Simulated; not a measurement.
# LiAl2O6Br, revPBE: a self-consistent calculation at fixed positions

Program: an electronic-structure code (development build), plane waves with its own PAW datasets. The cell is a slab in vacuum. It was generated, and needn't be a real material.

## Input

Lengths are in Å, energies in eV and positions fractional. Keys for the starting density, mixing and convergence are left out.

```yaml
crystal:
  lattice:
    - [7.451353, 0.0, 0.0]
    - [0.01453, -5.309012, 0.0]
    - [0.0, 0.0, 14.642433]
  atoms:
    - { symbol: Li, position: [0.998427, 0.593702, 0.261388] }
    - { symbol: Al, position: [0.998874, 0.603114, 0.049731] }
    - { symbol: Al, position: [0.99513, 0.063629, 0.148503] }
    - { symbol: O, position: [0.135537, 0.217405, 0.256757] }
    - { symbol: O, position: [0.130229, 0.283115, 0.058825] }
    - { symbol: O, position: [0.112839, 0.75331, 0.14954] }
    - { symbol: O, position: [0.878939, 0.92969, 0.062188] }
    - { symbol: O, position: [0.863392, 0.388352, 0.152123] }
    - { symbol: O, position: [0.854508, 0.924775, 0.253694] }
    - { symbol: Br, position: [0.510122, 0.565632, 0.257489] }
kpoints:
  mp_grid: { grid: [3, 4, 1], shift: [0.5, 0.5, 0.0] }
magnetization:
  spin_polarized: false
scf:
  occupations: { method: fermi_dirac }
  lower_state_search: "off"
hamiltonian:
  pseudopotentials: { kind: paw }
  xc: revpbe
basis:
  ecutwfc: 420
```

## Result

- Free energy: -7475.3435 eV per cell, -747.5344 eV per atom (its zero depends on the PAW datasets)
- Energy extrapolated to zero smearing: -7475.0511 eV per cell
- Valence electrons: 52
- k-points at the start of the run: 6
- Spin: not polarised

Electrons near each atom are the smooth valence density's integral over a sphere (radii in Å: Li 1.40, Al 1.40, O 0.95, Br 1.40). The spheres may overlap, only waves up to 11 Å⁻¹ are summed, and the values aren't ionic charges.

| Atom | Electrons |
|---|---|
| Li 1 | 2.87 |
| Al 2 | 2.51 |
| Al 3 | 3.79 |
| O 4 | 5.28 |
| O 5 | 5.46 |
| O 6 | 5.61 |
| O 7 | 5.62 |
| O 8 | 5.43 |
| O 9 | 5.32 |
| Br 10 | 5.68 |

Long-wave Fourier components of the smooth valence density, as its integral over the cell times exp(-iG·r), in electrons:

| h k l | d, Å | Re | Im |
|---|---|---|---|
| 0 0 1 | 14.642 | 21.3 | -38.8 |
| 1 0 0 | 7.451 | 24.2 | 1.11 |
| 0 0 2 | 7.321 | -14.3 | -20.7 |
| 1 0 1 | 6.641 | 16.1 | -15.5 |
| 1 0 -1 | 6.641 | 13.7 | 15.8 |
| 0 1 0 | 5.309 | -0.32 | -0.46 |
| 1 0 2 | 5.222 | 0.31 | -16.1 |
| 1 0 -2 | 5.222 | -0.93 | 13.8 |
| 0 1 1 | 4.991 | 2.05 | 0.33 |
| 0 1 -1 | 4.991 | 0.51 | -2.84 |
| 0 0 3 | 4.881 | -4.31 | 2.89 |
| 1 1 0 | 4.329 | 1.11 | 1.27 |
| 1 -1 0 | 4.318 | 11.6 | 6.19 |
| 0 1 2 | 4.298 | 3.29 | -2.00 |

This state isn't known to be the ground state.
